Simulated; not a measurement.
# IrCd2Na3O6, r2SCAN +U: a self-consistent calculation at fixed positions

Program: an electronic-structure code (development build), plane waves with its own PAW datasets. The cell is strained, with displaced atoms. It was generated, and needn't be a real material.

## Input

Lengths are in Å, energies in eV and positions fractional. Keys for the starting density, mixing and convergence are left out.

```yaml
crystal:
  lattice:
    - [2.805995, 4.953131, -0.150207]
    - [3.022906, -5.078692, 0.071944]
    - [2.07186, 0.078395, -5.431394]
  atoms:
    - { symbol: Ir, position: [0.993693, 0.032788, 0.014224] }
    - { symbol: Cd, position: [0.721707, 0.367323, 0.971166] }
    - { symbol: Cd, position: [0.295995, 0.650441, 0.038468] }
    - { symbol: Na, position: [0.496229, 0.489934, 0.466167] }
    - { symbol: Na, position: [0.767051, 0.139593, 0.558625] }
    - { symbol: Na, position: [0.157533, 0.770859, 0.527092] }
    - { symbol: O, position: [0.634894, 0.93455, 0.218474] }
    - { symbol: O, position: [0.999682, 0.295352, 0.798425] }
    - { symbol: O, position: [0.399949, 0.092382, 0.767255] }
    - { symbol: O, position: [0.958001, 0.626296, 0.238933] }
    - { symbol: O, position: [0.823428, 0.822385, 0.7754] }
    - { symbol: O, position: [0.226567, 0.260014, 0.240661] }
kpoints:
  mp_grid: { grid: [4, 4, 4], shift: [0.5, 0.5, 0.0] }
magnetization:
  spin_polarized: false
scf:
  occupations: { method: fermi_dirac }
  lower_state_search: "off"
hamiltonian:
  pseudopotentials: { kind: paw }
  xc: r2scan
  hubbard:
    projectors: all-electron-ortho-atomic
    sites: [{ species: Ir, l: d, u_eff: 1.14 }]
basis:
  ecutwfc: 500
```

## Result

- Free energy: -36357.9618 eV per cell, -3029.8302 eV per atom (its zero depends on the PAW datasets)
- Energy extrapolated to zero smearing: -36357.8316 eV per cell
- Valence electrons: 120
- k-points at the start of the run: 32
- Spin: not polarised

Electrons near each atom are the smooth valence density's integral over a sphere (radii in Å: Ir 1.40, Cd 1.40, Na 1.40, O 0.95). The spheres may overlap, only waves up to 11 Å⁻¹ are summed, and the values aren't ionic charges.

| Atom | Electrons |
|---|---|
| Ir 1 | 16.30 |
| Cd 2 | 18.83 |
| Cd 3 | 18.90 |
| Na 4 | 8.39 |
| Na 5 | 8.70 |
| Na 6 | 8.40 |
| O 7 | 5.70 |
| O 8 | 5.85 |
| O 9 | 5.57 |
| O 10 | 5.66 |
| O 11 | 5.56 |
| O 12 | 5.55 |

Eigenvalues of the Hubbard occupation matrices (for one spin):

- Ir 1 5d: 0.45 0.48 0.78 0.86 0.90

Long-wave Fourier components of the smooth valence density, as its integral over the cell times exp(-iG·r), in electrons:

| h k l | d, Å | Re | Im |
|---|---|---|---|
| 0 0 1 | 5.399 | 29.7 | 0.01 |
| 1 -1 0 | 5.008 | -8.02 | 5.01 |
| 0 1 0 | 4.878 | -3.45 | -3.07 |
| 1 0 0 | 4.652 | 8.75 | 3.79 |
| 0 1 1 | 4.357 | 4.82 | 3.68 |
| 1 0 1 | 4.324 | -0.77 | 4.04 |
| 1 -1 1 | 3.758 | 1.74 | 0.58 |
| 1 -1 -1 | 3.591 | -9.48 | 8.04 |
| 0 1 -1 | 3.163 | -12.9 | -9.79 |
| 1 0 -1 | 3.050 | 15.2 | -1.28 |
| 1 -2 0 | 2.916 | 13.9 | 12.4 |
| 1 1 1 | 2.884 | 17.1 | -7.54 |
| 1 0 2 | 2.780 | -9.78 | -2.57 |
| 2 -1 0 | 2.772 | 12.0 | -0.65 |

This state isn't known to be the ground state.
